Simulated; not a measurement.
# OH, r2SCAN50: a self-consistent calculation at fixed positions

Program: an electronic-structure code (development build), plane waves with its own PAW datasets. The system is an isolated atom, molecule or cluster in a periodic box.

## Input

Lengths are in Å, energies in eV and positions fractional. Keys for the starting density, mixing and convergence are left out.

```yaml
crystal:
  lattice:
    - [11.958564, 0.0, 0.0]
    - [0.0, 11.369376, 0.0]
    - [0.0, 0.0, 11.107078]
  atoms:
    - { symbol: O, position: [0.537722599, 0.490904025, 0.52328484], spin: 1.0 }
    - { symbol: H, position: [0.462277401, 0.509095975, 0.47671516], spin: 0.0 }
kpoints:
  mp_grid: { grid: [1, 1, 1], shift: [0, 0, 0] }
magnetization:
  spin_polarized: true
scf:
  occupations: { method: gaussian, width: 0.0295 }
hamiltonian:
  pseudopotentials: { kind: paw }
  xc: r2scan50
basis:
  ecutwfc: 500
```

## Result

- Free energy: -580.7698 eV per cell, -290.3849 eV per atom (its zero depends on the PAW datasets)
- Valence electrons: 7
- k-points at the start of the run: 1
- Spin: collinear
- Total spin moment of the cell: about 1.0 μB

Electrons near each atom are the smooth valence density's integral over a sphere (radii in Å: O 0.95, H 0.66). The spheres may overlap, only waves up to 11 Å⁻¹ are summed, and the values aren't ionic charges. The spin moments are the program's own, from other spheres that don't overlap.

| Atom | Electrons | Spin moment, μB |
|---|---|---|
| O 1 | 5.45 | 0.40 |
| H 2 | 0.84 | -0.01 |

Long-wave Fourier components of the smooth valence density, as its integral over the cell times exp(-iG·r), in electrons:

| h k l | d, Å | Re | Im |
|---|---|---|---|
| 1 0 0 | 11.959 | -6.65 | 1.31 |
| 0 1 0 | 11.369 | -6.80 | -0.32 |
| 0 0 1 | 11.107 | -6.72 | 0.81 |
| 1 1 0 | 8.240 | 6.56 | -0.97 |
| 1 -1 0 | 8.240 | 6.35 | -1.56 |
| 1 0 1 | 8.138 | 6.16 | -2.02 |
| 1 0 -1 | 8.138 | 6.61 | -0.49 |
| 0 1 1 | 7.945 | 6.56 | -0.48 |
| 0 1 -1 | 7.945 | 6.51 | 1.09 |
| 1 1 1 | 6.618 | -6.11 | 1.68 |
| 1 1 -1 | 6.618 | -6.50 | 0.18 |
| 1 -1 1 | 6.618 | -5.87 | 2.24 |
| 1 -1 -1 | 6.618 | -6.34 | 0.77 |
| 2 0 0 | 5.979 | 5.67 | -2.36 |

This state isn't known to be the ground state.
